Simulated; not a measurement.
# K2FeCl4, r2SCAN with spin-orbit coupling: a self-consistent calculation at fixed positions

Program: an electronic-structure code (development build), plane waves with its own PAW datasets. The cell is a known structure type with other elements put in, at an estimated volume. It was generated, and needn't be a real material.

## Input

Lengths are in Å, energies in eV and positions fractional. Keys for the starting density, mixing and convergence are left out.

```yaml
crystal:
  lattice:
    - [7.08602, 0.0, 0.0]
    - [0.0, 7.08602, 0.0]
    - [0.0, 0.0, 4.126801]
  atoms:
    - { symbol: K, position: [0.0, 0.5, 0.5] }
    - { symbol: K, position: [0.5, 0.0, 0.5] }
    - { symbol: Fe, position: [0.0, 0.0, 0.0], spin: 4, spin_axis: [0.81931, -0.36578, 0.44152] }
    - { symbol: Cl, position: [0.23, 0.23, 0.0] }
    - { symbol: Cl, position: [0.77, 0.23, 0.0] }
    - { symbol: Cl, position: [0.77, 0.77, 0.0] }
    - { symbol: Cl, position: [0.23, 0.77, 0.0] }
kpoints:
  mp_grid: { grid: [3, 3, 4], shift: [0.0, 0.0, 0.5] }
magnetization:
  noncollinear: true
  spin_orbit: true
scf:
  occupations: { method: methfessel_paxton, width: 0.0505 }
hamiltonian:
  pseudopotentials: { kind: paw_fr }
  xc: r2scan
basis:
  ecutwfc: 500
```

## Result

- Free energy: -11913.2940 eV per cell, -1701.8991 eV per atom (its zero depends on the PAW datasets)
- Energy extrapolated to zero smearing: -11913.2940 eV per cell
- Valence electrons: 62
- k-points at the start of the run: 18
- Spin: spinor wavefunctions
- Total spin moment of the cell: about (3.3, -1.5, 1.8) μB

Electrons near each atom are the smooth valence density's integral over a sphere (radii in Å: K 1.40, Fe 1.40, Cl 1.28). The spheres may overlap, only waves up to 11 Å⁻¹ are summed, and the values aren't ionic charges. The spin moments are the program's own, under a smooth weight round each atom that overlaps its neighbours', so an atom can show some of a neighbour's spin and they needn't add up to the total.

| Atom | Electrons | Spin moment (x, y, z), μB |
|---|---|---|
| K 1 | 7.81 | 0.00, 0.00, 0.00 |
| K 2 | 7.81 | 0.00, 0.00, 0.00 |
| Fe 3 | 15.31 | 2.78, -1.24, 1.50 |
| Cl 4 | 6.28 | 0.09, -0.04, 0.05 |
| Cl 5 | 6.28 | 0.09, -0.04, 0.05 |
| Cl 6 | 6.28 | 0.09, -0.04, 0.05 |
| Cl 7 | 6.28 | 0.09, -0.04, 0.05 |

Long-wave Fourier components of the smooth valence density, as the integral over the cell of the density times exp(-iG·r), in electrons:

| h k l | d, Å | Re | Im |
|---|---|---|---|
| 0 1 0 | 7.086 | 17.9 | 0.00 |
| 1 0 0 | 7.086 | 17.9 | 0.00 |
| 1 1 0 | 5.011 | 0.18 | 0.00 |
| 1 -1 0 | 5.011 | 0.18 | 0.00 |
| 0 0 1 | 4.127 | 20.2 | 0.00 |
| 0 1 1 | 3.566 | 14.4 | 0.00 |
| 0 1 -1 | 3.566 | 14.4 | 0.00 |
| 1 0 1 | 3.566 | 14.4 | 0.00 |
| 1 0 -1 | 3.566 | 14.4 | 0.00 |
| 0 2 0 | 3.543 | 6.93 | 0.00 |
| 2 0 0 | 3.543 | 6.93 | 0.00 |
| 1 1 1 | 3.186 | 22.5 | 0.00 |
| 1 1 -1 | 3.186 | 22.5 | 0.00 |
| 1 -1 1 | 3.186 | 22.5 | 0.00 |

This state isn't known to be the ground state.
